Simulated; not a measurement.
# Be2, a composed functional: a self-consistent calculation at fixed positions

Program: an electronic-structure code (development build), plane waves with its own PAW datasets. The cell matches entry 9012026 of the Crystallography Open Database, at 1.042 times its volume per atom.

## Input

Lengths are in Å, energies in eV and positions fractional. Keys for the starting density, mixing and convergence are left out.

```yaml
crystal:
  lattice:
    - [2.35647084, 0.0, 0.0]
    - [-1.17823542, 2.04076397, 0.0]
    - [0.0, 0.0, 3.67244842]
  atoms:
    - { symbol: Be, position: [0.33333, 0.66667, 0.25] }
    - { symbol: Be, position: [0.66666, 0.33333, 0.75] }
kpoints:
  mp_grid: { grid: [9, 9, 5], shift: [0.0, 0.0, 0.0] }
magnetization:
  spin_polarized: false
scf:
  occupations: { method: gaussian, width: 0.1087 }
  lower_state_search: "off"
hamiltonian:
  pseudopotentials: { kind: paw }
  xc: { exchange: slater, correlation: lyp }
basis:
  ecutwfc: 420
```

## Result

- Free energy: -169.7668 eV per cell, -84.8834 eV per atom (its zero depends on the PAW datasets)
- Energy extrapolated to zero smearing: -169.7664 eV per cell
- Valence electrons: 4
- k-points at the start of the run: 36
- Spin: not polarised

Electrons near each atom are the smooth valence density's integral over a sphere (radii in Å: Be 1.31). The spheres may overlap, only waves up to 11 Å⁻¹ are summed, and the values aren't ionic charges.

| Atom | Electrons |
|---|---|
| Be 1 | 2.15 |
| Be 2 | 2.15 |

Long-wave Fourier components of the smooth valence density, as its integral over the cell times exp(-iG·r), in electrons:

| h k l | d, Å | Re | Im |
|---|---|---|---|
| 0 1 0 | 2.041 | -0.10 | 0.00 |
| 1 0 0 | 2.041 | -0.10 | 0.00 |
| 1 -1 0 | 2.041 | -0.10 | 0.00 |
| 0 0 2 | 1.836 | 0.04 | 0.00 |
| 0 1 1 | 1.784 | -0.06 | 0.00 |
| 0 1 -1 | 1.784 | 0.06 | 0.00 |
| 1 0 1 | 1.784 | 0.06 | 0.00 |
| 1 0 -1 | 1.784 | -0.06 | 0.00 |
| 1 -1 1 | 1.784 | -0.06 | 0.00 |
| 1 -1 -1 | 1.784 | 0.06 | 0.00 |
| 0 1 2 | 1.365 | -0.04 | 0.00 |
| 0 1 -2 | 1.365 | -0.04 | 0.00 |
| 1 0 2 | 1.365 | -0.04 | 0.00 |
| 1 0 -2 | 1.365 | -0.04 | 0.00 |

This state isn't known to be the ground state.
